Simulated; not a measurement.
# Ba2Si2Zn2, HSE06: a self-consistent calculation at fixed positions

Program: an electronic-structure code (development build), plane waves with its own PAW datasets. The cell is strained, with displaced atoms. It was generated, and needn't be a real material.

## Input

Lengths are in Å, energies in eV and positions fractional. Keys for the starting density, mixing and convergence are left out.

```yaml
crystal:
  lattice:
    - [2.218934, 3.714208, 0.1167]
    - [-2.238151, 3.725303, 0.039803]
    - [0.169727, 0.199437, 9.840854]
  atoms:
    - { symbol: Ba, position: [0.039232, 0.028171, 0.000563] }
    - { symbol: Ba, position: [0.965456, 0.0341, 0.501782] }
    - { symbol: Si, position: [0.378929, 0.284876, 0.248077] }
    - { symbol: Si, position: [0.653633, 0.677745, 0.764893] }
    - { symbol: Zn, position: [0.34367, 0.284746, 0.746477] }
    - { symbol: Zn, position: [0.624292, 0.679609, 0.250804] }
kpoints:
  mp_grid: { grid: [3, 3, 1], shift: [0, 0, 0] }
magnetization:
  spin_polarized: false
scf:
  occupations: { method: fermi_dirac }
hamiltonian:
  pseudopotentials: { kind: paw }
  xc: hse06
basis:
  ecutwfc: 420
```

## Result

The hybrid ran on the mesh above. Its free energy and density were then corrected to a 5×5×2 mesh, by adding the change that a PBE run showed between the two meshes.

- Free energy: -19820.9870 eV per cell, -3303.4978 eV per atom (its zero depends on the PAW datasets)
- Valence electrons: 52
- k-points at the start of the run: 5
- Spin: not polarised

Electrons near each atom are the smooth valence density's integral over a sphere (radii in Å: Ba 1.40, Si 1.40, Zn 1.40). The spheres may overlap, only waves up to 11 Å⁻¹ are summed, and the values aren't ionic charges.

| Atom | Electrons |
|---|---|
| Ba 1 | 7.37 |
| Ba 2 | 7.35 |
| Si 3 | 3.28 |
| Si 4 | 3.26 |
| Zn 5 | 11.33 |
| Zn 6 | 11.36 |

Long-wave Fourier components of the smooth valence density, as the integral over the cell of the density times exp(-iG·r), in electrons:

| h k l | d, Å | Re | Im |
|---|---|---|---|
| 0 0 1 | 9.830 | 0.08 | 0.05 |
| 0 0 2 | 4.915 | -13.3 | -0.11 |
| 0 1 0 | 3.832 | 2.33 | -2.78 |
| 1 0 0 | 3.811 | -4.94 | -1.08 |
| 1 1 0 | 3.717 | -2.33 | -4.05 |
| 1 0 1 | 3.616 | 11.5 | -0.08 |
| 0 1 -1 | 3.580 | -14.0 | -1.15 |
| 0 1 1 | 3.560 | 14.1 | 2.05 |
| 1 1 1 | 3.526 | -12.6 | -5.26 |
| 1 0 -1 | 3.494 | -11.5 | -3.44 |
| 1 1 -1 | 3.430 | 12.0 | 1.18 |
| 0 0 3 | 3.277 | 0.33 | 0.16 |
| 1 0 2 | 3.089 | 18.8 | 0.77 |
| 0 1 -2 | 3.034 | 13.7 | -0.48 |

This state isn't known to be the ground state.
